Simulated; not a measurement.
# Cs2Cu4I6, a composed functional: a self-consistent calculation at fixed positions

Program: an electronic-structure code (development build), plane waves with its own PAW datasets. The cell is a slab in vacuum. It was generated, and needn't be a real material.

## Input

Lengths are in Å, energies in eV and positions fractional. Keys for the starting density, mixing and convergence are left out.

```yaml
crystal:
  lattice:
    - [8.501885, 0.0, 0.0]
    - [0.013975, 6.203057, 0.0]
    - [0.0, 0.0, 23.32616175]
  atoms:
    - { symbol: Cs, position: [0.160324, 0.733985, 0.56097781] }
    - { symbol: Cs, position: [0.579714, 0.262167, 0.439613] }
    - { symbol: Cu, position: [0.649627, 0.988165, 0.62674893] }
    - { symbol: Cu, position: [0.127298, 0.515076, 0.37165329] }
    - { symbol: Cu, position: [0.110774, 0.010733, 0.37795664] }
    - { symbol: Cu, position: [0.655881, 0.487201, 0.62634667] }
    - { symbol: I, position: [0.851328, 0.757463, 0.36439771] }
    - { symbol: I, position: [0.916855, 0.24671, 0.63560229] }
    - { symbol: I, position: [0.691785, 0.750037, 0.53250198] }
    - { symbol: I, position: [0.067485, 0.261824, 0.46706274] }
    - { symbol: I, position: [0.400368, 0.247882, 0.62857347] }
    - { symbol: I, position: [0.35817, 0.762702, 0.38712625] }
kpoints:
  mp_grid: { grid: [2, 3, 1], shift: [0.0, 0.5, 0.0] }
magnetization:
  spin_polarized: false
scf:
  occupations: { method: gaussian, width: 0.0169 }
  lower_state_search: "off"
hamiltonian:
  pseudopotentials: { kind: paw }
  xc:
    exchange: { pbe: { weight: 1.0, kappa: 1.188, mu: 0.1407 } }
    correlation: lyp
efield:
  axis: 3
  dipole_correction: true
  amplitude: -0.009
basis:
  ecutwfc: 420
```

## Result

- Free energy: -82184.1792 eV per cell, -6848.6816 eV per atom (its zero depends on the PAW datasets)
- Energy extrapolated to zero smearing: -82184.1792 eV per cell
- Valence electrons: 196
- k-points at the start of the run: 4
- Spin: not polarised

Electrons near each atom are the smooth valence density's integral over a sphere (radii in Å: Cs 1.40, Cu 1.40, I 1.40). The spheres may overlap, only waves up to 11 Å⁻¹ are summed, and the values aren't ionic charges.

| Atom | Electrons |
|---|---|
| Cs 1 | 6.67 |
| Cs 2 | 6.66 |
| Cu 3 | 18.20 |
| Cu 4 | 18.25 |
| Cu 5 | 18.27 |
| Cu 6 | 18.23 |
| I 7 | 15.07 |
| I 8 | 15.08 |
| I 9 | 15.10 |
| I 10 | 15.11 |
| I 11 | 15.11 |
| I 12 | 15.16 |

Long-wave Fourier components of the smooth valence density, as its integral over the cell times exp(-iG·r), in electrons:

| h k l | d, Å | Re | Im |
|---|---|---|---|
| 0 0 1 | 23.326 | -149 | 1.43 |
| 0 0 2 | 11.663 | 38.3 | -0.16 |
| 1 0 0 | 8.502 | 12.4 | 9.74 |
| 1 0 1 | 7.988 | -46.2 | -40.2 |
| 1 0 -1 | 7.988 | 27.8 | 26.6 |
| 0 0 3 | 7.775 | 66.4 | -3.66 |
| 1 0 2 | 6.870 | 56.0 | 47.4 |
| 1 0 -2 | 6.870 | -51.1 | -45.5 |
| 0 1 0 | 6.203 | 0.17 | 0.34 |
| 0 1 1 | 5.995 | 32.1 | -1.47 |
| 0 1 -1 | 5.995 | -32.2 | -0.94 |
| 0 0 4 | 5.832 | -106 | 6.96 |
| 1 0 3 | 5.738 | -39.6 | -30.2 |
| 1 0 -3 | 5.738 | 43.5 | 34.3 |

This state isn't known to be the ground state.
